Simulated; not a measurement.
# ReO6Sr2Cu, r2SCAN: a self-consistent calculation at fixed positions

Program: an electronic-structure code (development build), plane waves with its own PAW datasets. The cell is a slab in vacuum. It was generated, and needn't be a real material.

## Input

Lengths are in Å, energies in eV and positions fractional. Keys for the starting density, mixing and convergence are left out.

```yaml
crystal:
  lattice:
    - [5.547874, 0.0, 0.0]
    - [2.546209, 4.86198, 0.0]
    - [0.0, 0.0, 20.64812346]
  atoms:
    - { symbol: Re, position: [0.045609, 0.046903, 0.41165969] }
    - { symbol: O, position: [0.381528, 0.895253, 0.47027546] }
    - { symbol: O, position: [0.571147, 0.541853, 0.58834032] }
    - { symbol: O, position: [0.061793, 0.568783, 0.5802787] }
    - { symbol: O, position: [0.885152, 0.865795, 0.47126524] }
    - { symbol: O, position: [0.875384, 0.37837, 0.46516826] }
    - { symbol: O, position: [0.596525, 0.031837, 0.58371931] }
    - { symbol: Sr, position: [0.401492, 0.349852, 0.46917392] }
    - { symbol: Sr, position: [0.087745, 0.043107, 0.58704442] }
    - { symbol: Cu, position: [0.709023, 0.725562, 0.5268912] }
kpoints:
  mp_grid: { grid: [4, 4, 1], shift: [0.5, 0.0, 0.0] }
magnetization:
  spin_polarized: false
scf:
  occupations: { method: cold, width: 0.0668 }
  lower_state_search: "off"
hamiltonian:
  pseudopotentials: { kind: paw }
  xc: r2scan
efield:
  axis: 3
  dipole_correction: true
  amplitude: -0.187
basis:
  ecutwfc: 500
```

## Result

- Free energy: -28025.0576 eV per cell, -2802.5058 eV per atom (its zero depends on the PAW datasets)
- Energy extrapolated to zero smearing: -28025.0515 eV per cell
- Valence electrons: 90
- k-points at the start of the run: 8
- Spin: not polarised

Electrons near each atom are the smooth valence density's integral over a sphere (radii in Å: Re 1.40, O 0.95, Sr 1.40, Cu 1.40). The spheres may overlap, only waves up to 11 Å⁻¹ are summed, and the values aren't ionic charges.

| Atom | Electrons |
|---|---|
| Re 1 | 13.52 |
| O 2 | 5.62 |
| O 3 | 5.40 |
| O 4 | 5.42 |
| O 5 | 5.61 |
| O 6 | 5.61 |
| O 7 | 5.45 |
| Sr 8 | 7.98 |
| Sr 9 | 7.92 |
| Cu 10 | 19.25 |

Long-wave Fourier components of the smooth valence density, as its integral over the cell times exp(-iG·r), in electrons:

| h k l | d, Å | Re | Im |
|---|---|---|---|
| 0 0 1 | 20.648 | -82.1 | 4.27 |
| 0 0 2 | 10.324 | 61.3 | -7.11 |
| 0 0 3 | 6.883 | -34.7 | 7.39 |
| 0 0 4 | 5.162 | 10.3 | -4.75 |
| 1 0 0 | 4.915 | 6.62 | 12.6 |
| 0 1 0 | 4.862 | 10.1 | 12.1 |
| 1 0 1 | 4.781 | -9.09 | -18.6 |
| 1 0 -1 | 4.781 | -0.50 | -7.01 |
| 0 1 1 | 4.733 | -13.6 | -17.5 |
| 0 1 -1 | 4.733 | -2.75 | -7.09 |
| 1 1 0 | 4.721 | -5.56 | -12.0 |
| 1 1 1 | 4.602 | 5.43 | 4.19 |
| 1 1 -1 | 4.602 | 8.73 | 17.2 |
| 1 0 2 | 4.438 | 7.97 | 22.7 |

This state isn't known to be the ground state.
